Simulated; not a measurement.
# Te2SbAg, a composed functional: a self-consistent calculation at fixed positions

Program: an electronic-structure code (development build), plane waves with its own PAW datasets. The cell is a known structure type with other elements put in, then strained and with its atoms displaced. It was generated, and needn't be a real material.

## Input

Lengths are in Å, energies in eV and positions fractional. Keys for the starting density, mixing and convergence are left out.

```yaml
crystal:
  lattice:
    - [2.089933, 3.562646, -0.04487]
    - [-2.116524, 3.577999, -0.050719]
    - [0.019131, -2.47709, 7.37754]
  atoms:
    - { symbol: Te, position: [0.214923, 0.281236, 0.733828] }
    - { symbol: Te, position: [0.745369, 0.755257, 0.267396] }
    - { symbol: Sb, position: [0.499272, 0.493592, 0.494367] }
    - { symbol: Ag, position: [0.010392, 0.99547, 0.02743] }
kpoints:
  mp_grid: { grid: [5, 5, 3], shift: [0.5, 0.5, 0.0] }
magnetization:
  spin_polarized: false
scf:
  occupations: { method: fermi_dirac }
  lower_state_search: "off"
hamiltonian:
  pseudopotentials: { kind: paw }
  xc: { exchange: b88, correlation: lyp }
basis:
  ecutwfc: 420
```

## Result

- Free energy: -28100.9609 eV per cell, -7025.2402 eV per atom (its zero depends on the PAW datasets)
- Energy extrapolated to zero smearing: -28100.9454 eV per cell
- Valence electrons: 66
- k-points at the start of the run: 38
- Spin: not polarised

Electrons near each atom are the smooth valence density's integral over a sphere (radii in Å: Te 1.40, Sb 1.40, Ag 1.40). The spheres may overlap, only waves up to 11 Å⁻¹ are summed, and the values aren't ionic charges.

| Atom | Electrons |
|---|---|
| Te 1 | 14.14 |
| Te 2 | 14.20 |
| Sb 3 | 13.09 |
| Ag 4 | 17.92 |

Long-wave Fourier components of the smooth valence density, as the integral over the cell of the density times exp(-iG·r), in electrons:

| h k l | d, Å | Re | Im |
|---|---|---|---|
| 0 0 1 | 7.344 | 0.91 | -3.46 |
| 0 0 2 | 3.672 | 2.19 | -3.97 |
| 0 1 0 | 3.578 | 2.31 | 0.23 |
| 1 0 0 | 3.558 | 6.04 | -0.74 |
| 1 1 -1 | 3.538 | 5.86 | 1.83 |
| 0 1 -1 | 3.469 | 2.84 | 5.12 |
| 1 0 -1 | 3.444 | 2.72 | -1.51 |
| 1 1 0 | 3.369 | 2.63 | -0.28 |
| 1 1 -2 | 3.032 | 39.7 | 3.98 |
| 0 1 1 | 3.012 | 40.2 | -3.39 |
| 1 0 1 | 3.005 | 39.5 | -0.41 |
| 0 1 -2 | 2.826 | 7.97 | 4.13 |
| 1 0 -2 | 2.809 | 5.26 | 4.15 |
| 1 1 1 | 2.738 | 5.45 | -3.11 |

This state isn't known to be the ground state.
